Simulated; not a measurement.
# TiSe, a composed functional: a self-consistent calculation at fixed positions

Program: an electronic-structure code (development build), plane waves with its own PAW datasets. The cell is a known structure type with other elements put in, at an estimated volume. It was generated, and needn't be a real material.

## Input

Lengths are in Å, energies in eV and positions fractional. Keys for the starting density, mixing and convergence are left out.

```yaml
crystal:
  lattice:
    - [0.0, 2.713126, 2.713126]
    - [2.713126, 0.0, 2.713126]
    - [2.713126, 2.713126, 0.0]
  atoms:
    - { symbol: Ti, position: [0.0, 0.0, 0.0], spin: 1.0 }
    - { symbol: Se, position: [0.5, 0.5, 0.5], spin: 0.0 }
kpoints:
  mp_grid: { grid: [6, 6, 6], shift: [0, 0, 0] }
magnetization:
  spin_polarized: true
scf:
  occupations: { method: fermi_dirac, width: 0.0326 }
hamiltonian:
  pseudopotentials: { kind: paw }
  xc: { exchange: pbe, correlation: pbe, exx: { coeff: 0.434 } }
basis:
  ecutwfc: 420
```

## Result

- Free energy: -7973.8375 eV per cell, -3986.9187 eV per atom (its zero depends on the PAW datasets)
- Energy extrapolated to zero smearing: -7973.8375 eV per cell
- Valence electrons: 28
- k-points at the start of the run: 16
- Spin: collinear
- Total spin moment of the cell: about 2.0 μB

Electrons near each atom are the smooth valence density's integral over a sphere (radii in Å: Ti 1.40, Se 1.40). The spheres may overlap, only waves up to 11 Å⁻¹ are summed, and the values aren't ionic charges. The spin moments are the program's own, from other spheres that don't overlap.

| Atom | Electrons | Spin moment, μB |
|---|---|---|
| Ti 1 | 10.75 | 1.64 |
| Se 2 | 15.30 | 0.01 |

Long-wave Fourier components of the smooth valence density, as the integral over the cell of the density times exp(-iG·r), in electrons:

| h k l | d, Å | Re | Im |
|---|---|---|---|
| 0 0 1 | 3.133 | -3.71 | 0.00 |
| 0 1 0 | 3.133 | -3.71 | 0.00 |
| 1 0 0 | 3.133 | -3.66 | 0.00 |
| 1 1 1 | 3.133 | -3.71 | 0.00 |
| 0 1 1 | 2.713 | 16.9 | 0.00 |
| 1 0 1 | 2.713 | 16.9 | 0.00 |
| 1 1 0 | 2.713 | 16.9 | 0.00 |
| 1 1 2 | 1.919 | 12.0 | 0.00 |
| 1 2 1 | 1.919 | 12.0 | 0.00 |
| 1 -1 0 | 1.919 | 12.2 | 0.00 |
| 2 1 1 | 1.919 | 12.2 | 0.00 |
| 0 1 -1 | 1.919 | 12.0 | 0.00 |
| 1 0 -1 | 1.919 | 12.2 | 0.00 |
| 1 2 2 | 1.636 | -2.67 | 0.00 |

This state isn't known to be the ground state.
